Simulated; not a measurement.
# TbO4BrBi2, PBE: a self-consistent calculation at fixed positions

Program: an electronic-structure code (development build), plane waves with its own PAW datasets. The cell matches entry 1526518 of the Crystallography Open Database, at 0.985 times its volume per atom.

## Input

Lengths are in Å, energies in eV and positions fractional. Keys for the starting density, mixing and convergence are left out.

```yaml
crystal:
  lattice:
    - [3.863399, 0.0, 0.0]
    - [0.0, 3.863399, 0.0]
    - [0.0, 0.0, 9.117686]
  atoms:
    - { symbol: Tb, position: [0.0, 0.0, 0.0] }
    - { symbol: O, position: [0.5, 0.0, 0.846] }
    - { symbol: O, position: [0.0, 0.5, 0.846] }
    - { symbol: O, position: [0.5, 0.0, 0.154] }
    - { symbol: O, position: [0.0, 0.5, 0.154] }
    - { symbol: Br, position: [0.0, 0.0, 0.5] }
    - { symbol: Bi, position: [0.5, 0.5, 0.7271] }
    - { symbol: Bi, position: [0.5, 0.5, 0.2729] }
kpoints:
  mp_grid: { grid: [5, 5, 2], shift: [0.0, 0.0, 0.0] }
magnetization:
  spin_polarized: false
scf:
  occupations: { method: fermi_dirac }
  lower_state_search: "off"
hamiltonian:
  pseudopotentials: { kind: paw }
  xc: pbe
basis:
  ecutwfc: 420
```

## Result

- Free energy: -39789.5169 eV per cell, -4973.6896 eV per atom (its zero depends on the PAW datasets)
- Energy extrapolated to zero smearing: -39789.1689 eV per cell
- Valence electrons: 80
- k-points at the start of the run: 12
- Spin: not polarised

Electrons near each atom are the smooth valence density's integral over a sphere (radii in Å: Tb 1.40, O 0.95, Br 1.40, Bi 1.40). The spheres may overlap, only waves up to 11 Å⁻¹ are summed, and the values aren't ionic charges.

| Atom | Electrons |
|---|---|
| Tb 1 | 16.90 |
| O 2 | 5.70 |
| O 3 | 5.70 |
| O 4 | 5.70 |
| O 5 | 5.70 |
| Br 6 | 6.08 |
| Bi 7 | 12.78 |
| Bi 8 | 12.78 |

Long-wave Fourier components of the smooth valence density, as its integral over the cell times exp(-iG·r), in electrons:

| h k l | d, Å | Re | Im |
|---|---|---|---|
| 0 0 1 | 9.118 | 20.7 | 0.00 |
| 0 0 2 | 4.559 | -8.82 | 0.00 |
| 0 1 0 | 3.863 | -1.57 | 0.00 |
| 1 0 0 | 3.863 | -1.57 | 0.00 |
| 0 1 1 | 3.557 | 12.1 | 0.00 |
| 0 1 -1 | 3.557 | 12.1 | 0.00 |
| 1 0 1 | 3.557 | 12.1 | 0.00 |
| 1 0 -1 | 3.557 | 12.1 | 0.00 |
| 0 0 3 | 3.039 | -2.22 | 0.00 |
| 0 1 2 | 2.947 | 29.0 | 0.00 |
| 0 1 -2 | 2.947 | 29.0 | 0.00 |
| 1 0 2 | 2.947 | 29.0 | 0.00 |
| 1 0 -2 | 2.947 | 29.0 | 0.00 |
| 1 1 0 | 2.732 | 10.3 | 0.00 |

This state isn't known to be the ground state.
